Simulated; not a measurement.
# Co4YClBi2, PBE: a self-consistent calculation at fixed positions

Program: an electronic-structure code (development build), plane waves with its own PAW datasets. The cell is a known structure type with other elements put in, at an estimated volume. It was generated, and needn't be a real material.

## Input

Lengths are in Å, energies in eV and positions fractional. Keys for the starting density, mixing and convergence are left out.

```yaml
crystal:
  lattice:
    - [4.016501, 0.0, 0.0]
    - [0.0, 4.016501, 0.0]
    - [0.0, 0.0, 9.270936]
  atoms:
    - { symbol: Co, position: [0.5, 0.0, 0.846] }
    - { symbol: Co, position: [0.0, 0.5, 0.846] }
    - { symbol: Co, position: [0.5, 0.0, 0.154] }
    - { symbol: Co, position: [0.0, 0.5, 0.154] }
    - { symbol: "Y", position: [0.0, 0.0, 0.0] }
    - { symbol: Cl, position: [0.0, 0.0, 0.5] }
    - { symbol: Bi, position: [0.5, 0.5, 0.7193] }
    - { symbol: Bi, position: [0.5, 0.5, 0.2807] }
kpoints:
  mp_grid: { grid: [5, 5, 2], shift: [0.5, 0.5, 0.0] }
magnetization:
  spin_polarized: false
scf:
  occupations: { method: fermi_dirac, width: 0.112 }
  lower_state_search: "off"
hamiltonian:
  pseudopotentials: { kind: paw }
  xc: pbe
basis:
  ecutwfc: 420
```

## Result

- Free energy: -50218.8599 eV per cell, -6277.3575 eV per atom (its zero depends on the PAW datasets)
- Energy extrapolated to zero smearing: -50218.7088 eV per cell
- Valence electrons: 116
- k-points at the start of the run: 12
- Spin: not polarised

Electrons near each atom are the smooth valence density's integral over a sphere (radii in Å: Co 1.39, Y 1.40, Cl 1.28, Bi 1.40). The spheres may overlap, only waves up to 11 Å⁻¹ are summed, and the values aren't ionic charges.

| Atom | Electrons |
|---|---|
| Co 1 | 17.10 |
| Co 2 | 17.10 |
| Co 3 | 17.10 |
| Co 4 | 17.10 |
| Y 5 | 9.78 |
| Cl 6 | 6.12 |
| Bi 7 | 13.25 |
| Bi 8 | 13.25 |

Long-wave Fourier components of the smooth valence density, as its integral over the cell times exp(-iG·r), in electrons:

| h k l | d, Å | Re | Im |
|---|---|---|---|
| 0 0 1 | 9.271 | 35.4 | 0.00 |
| 0 0 2 | 4.636 | -28.6 | 0.00 |
| 0 1 0 | 4.016 | -8.28 | 0.00 |
| 1 0 0 | 4.016 | -8.28 | 0.00 |
| 0 1 1 | 3.686 | 5.63 | 0.00 |
| 0 1 -1 | 3.686 | 5.63 | 0.00 |
| 1 0 1 | 3.686 | 5.63 | 0.00 |
| 1 0 -1 | 3.686 | 5.63 | 0.00 |
| 0 0 3 | 3.090 | -39.3 | 0.00 |
| 0 1 2 | 3.035 | 23.8 | 0.00 |
| 0 1 -2 | 3.035 | 23.8 | 0.00 |
| 1 0 2 | 3.035 | 23.8 | 0.00 |
| 1 0 -2 | 3.035 | 23.8 | 0.00 |
| 1 1 0 | 2.840 | -26.1 | 0.00 |

This state isn't known to be the ground state.
